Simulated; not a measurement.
# Bi4Cl4Se4, r2SCAN: a self-consistent calculation at fixed positions

Program: an electronic-structure code (development build), plane waves with its own PAW datasets. The cell is a known structure type with other elements put in, at an estimated volume. It was generated, and needn't be a real material.

## Input

Lengths are in Å, energies in eV and positions fractional. Keys for the starting density, mixing and convergence are left out.

```yaml
crystal:
  lattice:
    - [7.805241, 0.0, 0.0]
    - [0.0, 10.0049, 0.0]
    - [0.0, 0.0, 4.054671]
  atoms:
    - { symbol: Bi, position: [0.14, 0.138, 0.25] }
    - { symbol: Bi, position: [0.86, 0.862, 0.75] }
    - { symbol: Bi, position: [0.64, 0.362, 0.25] }
    - { symbol: Bi, position: [0.36, 0.638, 0.75] }
    - { symbol: Cl, position: [0.5, 0.79, 0.25] }
    - { symbol: Cl, position: [0.5, 0.21, 0.75] }
    - { symbol: Cl, position: [0.0, 0.71, 0.25] }
    - { symbol: Cl, position: [0.0, 0.29, 0.75] }
    - { symbol: Se, position: [0.77, 0.04, 0.25] }
    - { symbol: Se, position: [0.23, 0.96, 0.75] }
    - { symbol: Se, position: [0.27, 0.46, 0.25] }
    - { symbol: Se, position: [0.73, 0.54, 0.75] }
kpoints:
  mp_grid: { grid: [3, 2, 5], shift: [0.5, 0.0, 0.0] }
magnetization:
  spin_polarized: false
scf:
  occupations: { method: fermi_dirac }
  lower_state_search: "off"
hamiltonian:
  pseudopotentials: { kind: paw }
  xc: r2scan
basis:
  ecutwfc: 500
```

## Result

- Free energy: -75898.1846 eV per cell, -6324.8487 eV per atom (its zero depends on the PAW datasets)
- Energy extrapolated to zero smearing: -75898.1842 eV per cell
- Valence electrons: 152
- k-points at the start of the run: 12
- Spin: not polarised

Electrons near each atom are the smooth valence density's integral over a sphere (radii in Å: Bi 1.40, Cl 1.28, Se 1.40). The spheres may overlap, only waves up to 11 Å⁻¹ are summed, and the values aren't ionic charges.

| Atom | Electrons |
|---|---|
| Bi 1 | 12.59 |
| Bi 2 | 12.59 |
| Bi 3 | 12.59 |
| Bi 4 | 12.59 |
| Cl 5 | 6.24 |
| Cl 6 | 6.24 |
| Cl 7 | 6.24 |
| Cl 8 | 6.24 |
| Se 9 | 14.98 |
| Se 10 | 14.98 |
| Se 11 | 14.98 |
| Se 12 | 14.98 |

Long-wave Fourier components of the smooth valence density, as its integral over the cell times exp(-iG·r), in electrons:

| h k l | d, Å | Re | Im |
|---|---|---|---|
| 1 1 0 | 6.154 | 21.5 | 0.00 |
| 1 -1 0 | 6.154 | 21.5 | 0.00 |
| 0 2 0 | 5.002 | 21.5 | 0.00 |
| 1 2 0 | 4.212 | -6.47 | 0.00 |
| 1 -2 0 | 4.212 | 6.47 | 0.00 |
| 2 0 0 | 3.903 | -37.2 | 0.00 |
| 0 1 1 | 3.758 | -23.6 | 0.00 |
| 0 1 -1 | 3.758 | 23.6 | 0.00 |
| 2 1 0 | 3.636 | -24.9 | 0.00 |
| 2 -1 0 | 3.636 | 24.9 | 0.00 |
| 1 1 1 | 3.386 | 27.6 | 0.00 |
| 1 1 -1 | 3.386 | -27.6 | 0.00 |
| 1 -1 1 | 3.386 | 27.6 | 0.00 |
| 1 -1 -1 | 3.386 | -27.6 | 0.00 |

This state isn't known to be the ground state.
